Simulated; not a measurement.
# BaNi2P2N8, a composed functional: a self-consistent calculation at fixed positions

Program: an electronic-structure code (development build), plane waves with its own PAW datasets. The cell is a known structure type with other elements put in, at an estimated volume. It was generated, and needn't be a real material.

## Input

Lengths are in Å, energies in eV and positions fractional. Keys for the starting density, mixing and convergence are left out.

```yaml
crystal:
  lattice:
    - [2.4576245, 4.25672896, 0.0]
    - [-2.4576245, 4.25672896, 0.0]
    - [-2.4576245, 1.41890595, 7.93530868]
  atoms:
    - { symbol: Ba, position: [0.5, 0.0, 0.5] }
    - { symbol: Ni, position: [0.33117, 0.33766, 0.99351] }
    - { symbol: Ni, position: [0.66883, 0.66234, 0.00649] }
    - { symbol: P, position: [0.07358, 0.85284, 0.22074] }
    - { symbol: P, position: [0.92642, 0.14716, 0.77926] }
    - { symbol: "N", position: [0.138, 0.724, 0.414] }
    - { symbol: "N", position: [0.862, 0.276, 0.586] }
    - { symbol: "N", position: [0.06129, 0.20042, 0.15537] }
    - { symbol: "N", position: [0.73829, 0.90592, 0.15537] }
    - { symbol: "N", position: [0.35579, 0.58292, 0.15537] }
    - { symbol: "N", position: [0.93871, 0.79958, 0.84463] }
    - { symbol: "N", position: [0.26171, 0.09408, 0.84463] }
    - { symbol: "N", position: [0.64421, 0.41708, 0.84463] }
kpoints:
  mp_grid: { grid: [4, 5, 3], shift: [0.5, 0.5, 0.5] }
magnetization:
  spin_polarized: false
scf:
  occupations: { method: fermi_dirac, width: 0.0554 }
  lower_state_search: "off"
hamiltonian:
  pseudopotentials: { kind: paw }
  xc: { exchange: { slater: 0.12, pbe: 0.88 }, correlation: pbe }
basis:
  ecutwfc: 420
```

## Result

- Free energy: -22127.8660 eV per cell, -1702.1435 eV per atom (its zero depends on the PAW datasets)
- Energy extrapolated to zero smearing: -22127.8131 eV per cell
- Valence electrons: 96
- k-points at the start of the run: 30
- Spin: not polarised

Electrons near each atom are the smooth valence density's integral over a sphere (radii in Å: Ba 1.40, Ni 1.38, P 1.39, N 1.02). The spheres may overlap, only waves up to 11 Å⁻¹ are summed, and the values aren't ionic charges.

| Atom | Electrons |
|---|---|
| Ba 1 | 7.33 |
| Ni 2 | 17.71 |
| Ni 3 | 17.71 |
| P 4 | 8.47 |
| P 5 | 8.47 |
| N 6 | 4.93 |
| N 7 | 4.93 |
| N 8 | 4.90 |
| N 9 | 4.90 |
| N 10 | 4.90 |
| N 11 | 4.90 |
| N 12 | 4.90 |
| N 13 | 4.90 |

Long-wave Fourier components of the smooth valence density, as its integral over the cell times exp(-iG·r), in electrons:

| h k l | d, Å | Re | Im |
|---|---|---|---|
| 0 0 1 | 7.935 | 35.1 | 0.00 |
| 1 0 0 | 4.190 | -8.06 | 0.00 |
| 0 1 1 | 4.190 | -8.06 | 0.00 |
| 1 1 0 | 4.190 | -8.06 | 0.00 |
| 0 1 0 | 4.008 | -6.61 | 0.00 |
| 1 0 -1 | 4.008 | -6.61 | 0.00 |
| 1 1 1 | 4.008 | -6.61 | 0.00 |
| 0 0 2 | 3.968 | 25.0 | 0.00 |
| 1 0 1 | 3.462 | -17.0 | 0.00 |
| 0 1 2 | 3.462 | -17.0 | 0.00 |
| 1 1 -1 | 3.462 | -17.0 | 0.00 |
| 0 1 -1 | 3.173 | -23.7 | 0.00 |
| 1 0 -2 | 3.173 | -23.7 | 0.00 |
| 1 1 2 | 3.173 | -23.7 | 0.00 |

This state isn't known to be the ground state.
